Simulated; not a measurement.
# PSiO4, PBE: a self-consistent calculation at fixed positions

Program: an electronic-structure code (development build), plane waves with its own PAW datasets. The cell is a known structure type with other elements put in, at an estimated volume. It was generated, and needn't be a real material.

## Input

Lengths are in Å, energies in eV and positions fractional. Keys for the starting density, mixing and convergence are left out.

```yaml
crystal:
  lattice:
    - [0.0, 4.640534, 0.0]
    - [4.640534, 0.0, 0.0]
    - [2.320267, 2.320267, -3.556457]
  atoms:
    - { symbol: P, position: [0.0, 0.0, 0.0] }
    - { symbol: Si, position: [0.75, 0.25, 0.5] }
    - { symbol: O, position: [0.391, 0.269, 0.738] }
    - { symbol: O, position: [0.731, 0.129, 0.262] }
    - { symbol: O, position: [0.871, 0.993, 0.738] }
    - { symbol: O, position: [0.007, 0.609, 0.262] }
kpoints:
  mp_grid: { grid: [5, 5, 5], shift: [0.0, 0.0, 0.0] }
magnetization:
  spin_polarized: false
scf:
  occupations: { method: fermi_dirac, width: 0.0354 }
  lower_state_search: "off"
hamiltonian:
  pseudopotentials: { kind: paw }
  xc: pbe
basis:
  ecutwfc: 420
```

## Result

- Free energy: -3660.8531 eV per cell, -610.1422 eV per atom (its zero depends on the PAW datasets)
- Energy extrapolated to zero smearing: -3660.8461 eV per cell
- Valence electrons: 33
- k-points at the start of the run: 21
- Spin: not polarised

Electrons near each atom are the smooth valence density's integral over a sphere (radii in Å: P 1.39, Si 1.40, O 0.95). The spheres may overlap, only waves up to 11 Å⁻¹ are summed, and the values aren't ionic charges.

| Atom | Electrons |
|---|---|
| P 1 | 7.64 |
| Si 2 | 8.96 |
| O 3 | 6.01 |
| O 4 | 6.01 |
| O 5 | 6.01 |
| O 6 | 6.01 |

Long-wave Fourier components of the smooth valence density, as its integral over the cell times exp(-iG·r), in electrons:

| h k l | d, Å | Re | Im |
|---|---|---|---|
| 0 1 0 | 3.886 | 6.36 | -6.90 |
| 0 1 1 | 3.886 | 6.36 | 6.90 |
| 1 0 0 | 3.886 | 6.36 | 6.90 |
| 1 0 1 | 3.886 | 6.36 | -6.90 |
| 0 0 1 | 3.557 | -0.82 | 0.00 |
| 1 1 1 | 3.281 | -0.14 | 0.00 |
| 1 -1 0 | 3.281 | -0.14 | 0.00 |
| 1 1 0 | 2.412 | 1.31 | 11.6 |
| 1 1 2 | 2.412 | 1.31 | -11.6 |
| 1 -1 1 | 2.412 | 1.31 | 11.6 |
| 1 -1 -1 | 2.412 | 1.31 | -11.6 |
| 0 2 1 | 2.320 | -7.28 | 0.00 |
| 2 0 1 | 2.320 | -7.28 | 0.00 |
| 0 1 2 | 2.111 | -2.60 | 2.77 |

This state isn't known to be the ground state.
